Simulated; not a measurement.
# Pu2, PBE: a self-consistent calculation at fixed positions

Program: an electronic-structure code (development build), plane waves with its own PAW datasets. The cell is a known structure type with other elements put in, at an estimated volume. It was generated, and needn't be a real material.

## Input

Lengths are in Å, energies in eV and positions fractional. Keys for the starting density, mixing and convergence are left out.

```yaml
crystal:
  lattice:
    - [1.775076, 3.074518, 0.0]
    - [-1.775076, 3.074518, 0.0]
    - [0.0, 0.0, 5.625458]
  atoms:
    - { symbol: Pu, position: [0.33333, 0.33334, 0.25] }
    - { symbol: Pu, position: [0.66666, 0.66667, 0.75] }
kpoints:
  mp_grid: { grid: [6, 6, 3], shift: [0.0, 0.0, 0.0] }
magnetization:
  spin_polarized: false
scf:
  occupations: { method: fermi_dirac }
  lower_state_search: "off"
hamiltonian:
  pseudopotentials: { kind: paw }
  xc: pbe
basis:
  ecutwfc: 420
```

## Result

- Free energy: -30139.0268 eV per cell, -15069.5134 eV per atom (its zero depends on the PAW datasets)
- Energy extrapolated to zero smearing: -30138.6203 eV per cell
- Valence electrons: 32
- k-points at the start of the run: 14
- Spin: not polarised

Electrons near each atom are the smooth valence density's integral over a sphere (radii in Å: Pu 1.40). The spheres may overlap, only waves up to 11 Å⁻¹ are summed, and the values aren't ionic charges.

| Atom | Electrons |
|---|---|
| Pu 1 | 13.24 |
| Pu 2 | 13.24 |

Long-wave Fourier components of the smooth valence density, as the integral over the cell of the density times exp(-iG·r), in electrons:

| h k l | d, Å | Re | Im |
|---|---|---|---|
| 0 1 0 | 3.075 | -7.59 | 0.00 |
| 1 0 0 | 3.075 | -7.59 | 0.00 |
| 1 1 0 | 3.075 | -7.59 | 0.00 |
| 0 0 2 | 2.813 | -13.4 | 0.00 |
| 0 1 1 | 2.698 | -10.9 | 0.00 |
| 0 1 -1 | 2.698 | 10.9 | 0.00 |
| 1 0 1 | 2.698 | -10.9 | 0.00 |
| 1 0 -1 | 2.698 | 10.9 | 0.00 |
| 1 1 1 | 2.698 | 10.9 | 0.00 |
| 1 1 -1 | 2.698 | -10.9 | 0.00 |
| 0 1 2 | 2.075 | 3.85 | 0.00 |
| 0 1 -2 | 2.075 | 3.85 | 0.00 |
| 1 0 2 | 2.075 | 3.85 | 0.00 |
| 1 0 -2 | 2.075 | 3.85 | 0.00 |

This state isn't known to be the ground state.
